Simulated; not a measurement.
# BaP2Zn2, PBE: a self-consistent calculation at fixed positions

Program: an electronic-structure code (development build), plane waves with its own PAW datasets. The cell matches entry 7221353 of the Crystallography Open Database, at 0.998 times its volume per atom.

## Input

Lengths are in Å, energies in eV and positions fractional. Keys for the starting density, mixing and convergence are left out.

```yaml
crystal:
  lattice:
    - [0.0, 4.016845, 0.0]
    - [4.016845, 0.0, 0.0]
    - [2.008422, 2.008422, -6.610453]
  atoms:
    - { symbol: Ba, position: [0.0, 0.0, 0.0] }
    - { symbol: P, position: [0.3607, 0.3607, 0.2786] }
    - { symbol: P, position: [0.6393, 0.6393, 0.7214] }
    - { symbol: Zn, position: [0.75, 0.25, 0.5] }
    - { symbol: Zn, position: [0.25, 0.75, 0.5] }
kpoints:
  mp_grid: { grid: [5, 5, 3], shift: [0.0, 0.0, 0.0] }
magnetization:
  spin_polarized: false
scf:
  occupations: { method: fermi_dirac }
  lower_state_search: "off"
hamiltonian:
  pseudopotentials: { kind: paw }
  xc: pbe
basis:
  ecutwfc: 420
```

## Result

- Free energy: -14102.3427 eV per cell, -2820.4685 eV per atom (its zero depends on the PAW datasets)
- Energy extrapolated to zero smearing: -14102.3366 eV per cell
- Valence electrons: 44
- k-points at the start of the run: 24
- Spin: not polarised

Electrons near each atom are the smooth valence density's integral over a sphere (radii in Å: Ba 1.40, P 1.39, Zn 1.40). The spheres may overlap, only waves up to 11 Å⁻¹ are summed, and the values aren't ionic charges.

| Atom | Electrons |
|---|---|
| Ba 1 | 7.37 |
| P 2 | 4.58 |
| P 3 | 4.58 |
| Zn 4 | 11.34 |
| Zn 5 | 11.34 |

Long-wave Fourier components of the smooth valence density, as its integral over the cell times exp(-iG·r), in electrons:

| h k l | d, Å | Re | Im |
|---|---|---|---|
| 0 0 1 | 6.611 | -15.7 | 0.00 |
| 0 1 0 | 3.843 | 1.31 | 0.00 |
| 0 1 1 | 3.843 | 1.31 | 0.00 |
| 1 0 0 | 3.843 | 1.31 | 0.00 |
| 1 0 1 | 3.843 | 1.31 | 0.00 |
| 0 0 2 | 3.305 | 17.5 | 0.00 |
| 0 1 2 | 2.969 | 6.42 | 0.00 |
| 0 1 -1 | 2.969 | 6.42 | 0.00 |
| 1 0 2 | 2.969 | 6.42 | 0.00 |
| 1 0 -1 | 2.969 | 6.42 | 0.00 |
| 1 1 1 | 2.840 | -10.1 | 0.00 |
| 1 -1 0 | 2.840 | -10.1 | 0.00 |
| 1 1 0 | 2.610 | 17.6 | 0.00 |
| 1 1 2 | 2.610 | 17.6 | 0.00 |

This state isn't known to be the ground state.
